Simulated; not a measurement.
# Ge6Lu6Ir4, PBE: a self-consistent calculation at fixed positions

Program: an electronic-structure code (development build), plane waves with its own PAW datasets. The cell matches entry 1537054 of the Crystallography Open Database, at 0.992 times its volume per atom.

## Input

Lengths are in Å, energies in eV and positions fractional. Keys for the starting density, mixing and convergence are left out.

```yaml
crystal:
  lattice:
    - [4.25326, 0.0, 0.0]
    - [2.12663, -5.081474, 0.0]
    - [0.0, 0.0, -13.950494]
  atoms:
    - { symbol: Ge, position: [0.848, 0.304, 0.75] }
    - { symbol: Ge, position: [0.152, 0.696, 0.25] }
    - { symbol: Lu, position: [0.41515, 0.1697, 0.88946] }
    - { symbol: Lu, position: [0.58485, 0.8303, 0.38946] }
    - { symbol: Lu, position: [0.58485, 0.8303, 0.11054] }
    - { symbol: Lu, position: [0.41515, 0.1697, 0.61054] }
    - { symbol: Ir, position: [0.70089, 0.59822, 0.898] }
    - { symbol: Ir, position: [0.29911, 0.40178, 0.398] }
    - { symbol: Ir, position: [0.29911, 0.40178, 0.102] }
    - { symbol: Ir, position: [0.70089, 0.59822, 0.602] }
    - { symbol: Ge, position: [0.122, 0.756, 0.96474] }
    - { symbol: Ge, position: [0.878, 0.244, 0.46474] }
    - { symbol: Ge, position: [0.878, 0.244, 0.03526] }
    - { symbol: Ge, position: [0.122, 0.756, 0.53526] }
    - { symbol: Lu, position: [0.14125, 0.7175, 0.75] }
    - { symbol: Lu, position: [0.85875, 0.2825, 0.25] }
kpoints:
  mp_grid: { grid: [5, 4, 2], shift: [0.5, 0.0, 0.5] }
magnetization:
  spin_polarized: false
scf:
  occupations: { method: fermi_dirac }
  lower_state_search: "off"
hamiltonian:
  pseudopotentials: { kind: paw }
  xc: pbe
basis:
  ecutwfc: 420
```

## Result

- Free energy: -161919.8286 eV per cell, -10119.9893 eV per atom (its zero depends on the PAW datasets)
- Energy extrapolated to zero smearing: -161919.7168 eV per cell
- Valence electrons: 302
- k-points at the start of the run: 11
- Spin: not polarised

Electrons near each atom are the smooth valence density's integral over a sphere (radii in Å: Ge 1.40, Lu 1.40, Ir 1.40). The spheres may overlap, only waves up to 11 Å⁻¹ are summed, and the values aren't ionic charges.

| Atom | Electrons |
|---|---|
| Ge 1 | 13.27 |
| Ge 2 | 13.27 |
| Lu 3 | 22.95 |
| Lu 4 | 22.95 |
| Lu 5 | 22.95 |
| Lu 6 | 22.95 |
| Ir 7 | 16.21 |
| Ir 8 | 16.21 |
| Ir 9 | 16.21 |
| Ir 10 | 16.21 |
| Ge 11 | 13.35 |
| Ge 12 | 13.35 |
| Ge 13 | 13.35 |
| Ge 14 | 13.35 |
| Lu 15 | 22.91 |
| Lu 16 | 22.91 |

Long-wave Fourier components of the smooth valence density, as its integral over the cell times exp(-iG·r), in electrons:

| h k l | d, Å | Re | Im |
|---|---|---|---|
| 0 0 2 | 6.975 | 8.87 | 0.00 |
| 0 1 0 | 5.082 | -19.3 | 0.00 |
| 0 1 1 | 4.775 | -1.03 | 0.00 |
| 0 1 -1 | 4.775 | 1.03 | 0.00 |
| 0 1 2 | 4.107 | 12.4 | 0.00 |
| 0 1 -2 | 4.107 | 12.4 | 0.00 |
| 1 0 0 | 3.924 | -13.3 | 0.00 |
| 1 1 0 | 3.924 | -13.3 | 0.00 |
| 1 0 1 | 3.777 | 16.4 | 0.00 |
| 1 0 -1 | 3.777 | -16.4 | 0.00 |
| 1 1 1 | 3.777 | -16.4 | 0.00 |
| 1 1 -1 | 3.777 | 16.4 | 0.00 |
| 0 0 4 | 3.488 | -23.1 | 0.00 |
| 0 1 3 | 3.430 | 22.7 | 0.00 |

This state isn't known to be the ground state.
